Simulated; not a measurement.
# TaCuN2, CAM-B3LYP: a self-consistent calculation at fixed positions

Program: an electronic-structure code (development build), plane waves with its own PAW datasets. The cell is strained, with displaced atoms. It was generated, and needn't be a real material.

## Input

Lengths are in Å, energies in eV and positions fractional. Keys for the starting density, mixing and convergence are left out.

```yaml
crystal:
  lattice:
    - [3.254369, 0.050313, 0.100564]
    - [-1.583613, 2.706106, -0.023837]
    - [0.15735, -1.764238, 5.961121]
  atoms:
    - { symbol: Ta, position: [0.485871, 0.986542, 0.500052] }
    - { symbol: Cu, position: [0.997889, 0.996252, 0.001639], spin: 1.0 }
    - { symbol: "N", position: [0.134591, 0.245098, 0.374017] }
    - { symbol: "N", position: [0.872157, 0.760598, 0.638498] }
kpoints:
  mp_grid: { grid: [4, 4, 2], shift: [0, 0, 0] }
magnetization:
  spin_polarized: true
scf:
  occupations: { method: fermi_dirac }
hamiltonian:
  pseudopotentials: { kind: paw }
  xc: cam_b3lyp
basis:
  ecutwfc: 420
```

## Result

The hybrid ran on the mesh above. Its free energy and density were then corrected to a 6×7×3 mesh, by adding the change that a BLYP run showed between the two meshes.

- Free energy: -17363.8098 eV per cell, -4340.9525 eV per atom (its zero depends on the PAW datasets)
- Valence electrons: 42
- k-points at the start of the run: 20
- Spin: collinear, with every site's spin moment under 0.01 μB

Electrons near each atom are the smooth valence density's integral over a sphere (radii in Å: Ta 1.40, Cu 1.40, N 1.02). The spheres may overlap, only waves up to 11 Å⁻¹ are summed, and the values aren't ionic charges.

| Atom | Electrons |
|---|---|
| Ta 1 | 11.95 |
| Cu 2 | 18.20 |
| N 3 | 5.26 |
| N 4 | 5.20 |

Long-wave Fourier components of the smooth valence density, as its integral over the cell times exp(-iG·r), in electrons:

| h k l | d, Å | Re | Im |
|---|---|---|---|
| 0 0 1 | 5.969 | 0.80 | 0.09 |
| 0 0 2 | 2.985 | 20.3 | -0.24 |
| 1 0 0 | 2.823 | 12.9 | -0.45 |
| 1 -1 0 | 2.705 | 13.3 | -0.19 |
| 0 1 -1 | 2.692 | 12.9 | 0.08 |
| 1 -1 1 | 2.666 | 19.0 | -0.26 |
| 1 0 -1 | 2.651 | 19.8 | 0.83 |
| 0 1 0 | 2.624 | 19.3 | 0.76 |
| 1 0 1 | 2.463 | 12.3 | 0.84 |
| 0 1 -2 | 2.313 | 11.9 | 0.64 |
| 1 -1 -1 | 2.302 | 11.9 | -0.16 |
| 1 -1 2 | 2.231 | 4.54 | -0.10 |
| 0 1 1 | 2.190 | 4.35 | 0.04 |
| 1 0 -2 | 2.156 | 4.23 | -0.17 |

This state isn't known to be the ground state.
